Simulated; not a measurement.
# LuTl3, RPBE: a self-consistent calculation at fixed positions

Program: an electronic-structure code (development build), plane waves with its own PAW datasets. The cell is strained, with displaced atoms. It was generated, and needn't be a real material.

## Input

Lengths are in Å, energies in eV and positions fractional. Keys for the starting density, mixing and convergence are left out.

```yaml
crystal:
  lattice:
    - [4.641105, -0.068421, 0.006361]
    - [-0.068421, 4.651608, -0.001404]
    - [0.006361, -0.001404, 4.68294]
  atoms:
    - { symbol: Lu, position: [0.987583, 0.984597, 0.050653] }
    - { symbol: Tl, position: [0.954839, 0.455486, 0.430584] }
    - { symbol: Tl, position: [0.504505, 0.096246, 0.471664] }
    - { symbol: Tl, position: [0.518963, 0.519146, 0.98915] }
kpoints:
  mp_grid: { grid: [4, 4, 4], shift: [0.0, 0.0, 0.0] }
magnetization:
  spin_polarized: false
scf:
  occupations: { method: fermi_dirac, width: 0.0679 }
  lower_state_search: "off"
hamiltonian:
  pseudopotentials: { kind: paw }
  xc: rpbe
basis:
  ecutwfc: 420
```

## Result

- Free energy: -49120.6961 eV per cell, -12280.1740 eV per atom (its zero depends on the PAW datasets)
- Energy extrapolated to zero smearing: -49120.6855 eV per cell
- Valence electrons: 64
- k-points at the start of the run: 36
- Spin: not polarised

Electrons near each atom are the smooth valence density's integral over a sphere (radii in Å: Lu 1.40, Tl 1.40). The spheres may overlap, only waves up to 11 Å⁻¹ are summed, and the values aren't ionic charges.

| Atom | Electrons |
|---|---|
| Lu 1 | 22.85 |
| Tl 2 | 11.52 |
| Tl 3 | 11.47 |
| Tl 4 | 11.41 |

Long-wave Fourier components of the smooth valence density, as its integral over the cell times exp(-iG·r), in electrons:

| h k l | d, Å | Re | Im |
|---|---|---|---|
| 0 0 1 | 4.683 | 11.0 | -11.8 |
| 0 1 0 | 4.650 | 9.68 | -5.01 |
| 1 0 0 | 4.640 | 10.7 | 5.77 |
| 1 -1 0 | 3.334 | 11.6 | -4.51 |
| 0 1 -1 | 3.301 | 11.1 | 12.9 |
| 1 0 1 | 3.300 | 11.7 | -7.83 |
| 0 1 1 | 3.299 | 8.72 | 4.50 |
| 1 0 -1 | 3.291 | 8.99 | 8.04 |
| 1 1 0 | 3.237 | 12.4 | 1.77 |
| 1 -1 1 | 2.719 | 31.4 | 1.92 |
| 1 -1 -1 | 2.713 | 32.6 | 4.18 |
| 1 1 1 | 2.665 | 30.2 | -0.91 |
| 1 1 -1 | 2.661 | 29.7 | 2.15 |
| 0 0 2 | 2.341 | 24.4 | -2.41 |

This state isn't known to be the ground state.
